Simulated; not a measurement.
# RbAsF6, a composed functional: a self-consistent calculation at fixed positions

Program: an electronic-structure code (development build), plane waves with its own PAW datasets. The cell is a known structure type with other elements put in, then strained and with its atoms displaced. It was generated, and needn't be a real material.

## Input

Lengths are in Å, energies in eV and positions fractional. Keys for the starting density, mixing and convergence are left out.

```yaml
crystal:
  lattice:
    - [3.798092, 2.289716, 2.611404]
    - [-3.750323, 2.233803, 2.587935]
    - [-0.024537, -4.481321, 2.562744]
  atoms:
    - { symbol: Rb, position: [0.534374, 0.530607, 0.513155] }
    - { symbol: As, position: [0.01217, 0.027085, 0.011525] }
    - { symbol: F, position: [0.249296, 0.168372, 0.872888] }
    - { symbol: F, position: [0.989549, 0.258649, 0.238614] }
    - { symbol: F, position: [0.211553, 0.917995, 0.247571] }
    - { symbol: F, position: [0.729505, 0.733291, 0.047105] }
    - { symbol: F, position: [0.087799, 0.710012, 0.777917] }
    - { symbol: F, position: [0.812065, 0.088603, 0.720449] }
kpoints:
  mp_grid: { grid: [4, 4, 4], shift: [0.0, 0.5, 0.0] }
magnetization:
  spin_polarized: false
scf:
  occupations: { method: fermi_dirac }
  lower_state_search: "off"
hamiltonian:
  pseudopotentials: { kind: paw }
  xc: { exchange: r2scan, correlation: pbe }
basis:
  ecutwfc: 500
```

## Result

- Free energy: -13001.9917 eV per cell, -1625.2490 eV per atom (its zero depends on the PAW datasets)
- Energy extrapolated to zero smearing: -13001.9917 eV per cell
- Valence electrons: 66
- k-points at the start of the run: 32
- Spin: not polarised

Electrons near each atom are the smooth valence density's integral over a sphere (radii in Å: Rb 1.40, As 1.40, F 0.96). The spheres may overlap, only waves up to 11 Å⁻¹ are summed, and the values aren't ionic charges.

| Atom | Electrons |
|---|---|
| Rb 1 | 7.46 |
| As 2 | 17.56 |
| F 3 | 6.88 |
| F 4 | 6.94 |
| F 5 | 6.87 |
| F 6 | 6.68 |
| F 7 | 6.72 |
| F 8 | 6.77 |

Long-wave Fourier components of the smooth valence density, as its integral over the cell times exp(-iG·r), in electrons:

| h k l | d, Å | Re | Im |
|---|---|---|---|
| 1 0 0 | 5.067 | 21.1 | -2.89 |
| 0 0 1 | 5.063 | 17.0 | 2.39 |
| 0 1 0 | 5.004 | 17.3 | -0.17 |
| 1 0 -1 | 3.887 | 18.4 | -1.12 |
| 0 1 -1 | 3.837 | 16.7 | 0.80 |
| 1 -1 0 | 3.774 | 19.8 | -0.09 |
| 1 1 0 | 3.379 | 14.2 | -9.69 |
| 1 0 1 | 3.338 | 13.2 | -2.84 |
| 0 1 1 | 3.333 | 14.6 | 0.34 |
| 1 1 -1 | 3.104 | 12.9 | -3.93 |
| 1 -1 -1 | 3.036 | 12.8 | -0.82 |
| 1 -1 1 | 3.016 | 14.0 | -3.31 |
| 1 1 1 | 2.587 | -17.6 | -3.91 |
| 2 0 0 | 2.533 | 1.04 | -6.61 |

This state isn't known to be the ground state.
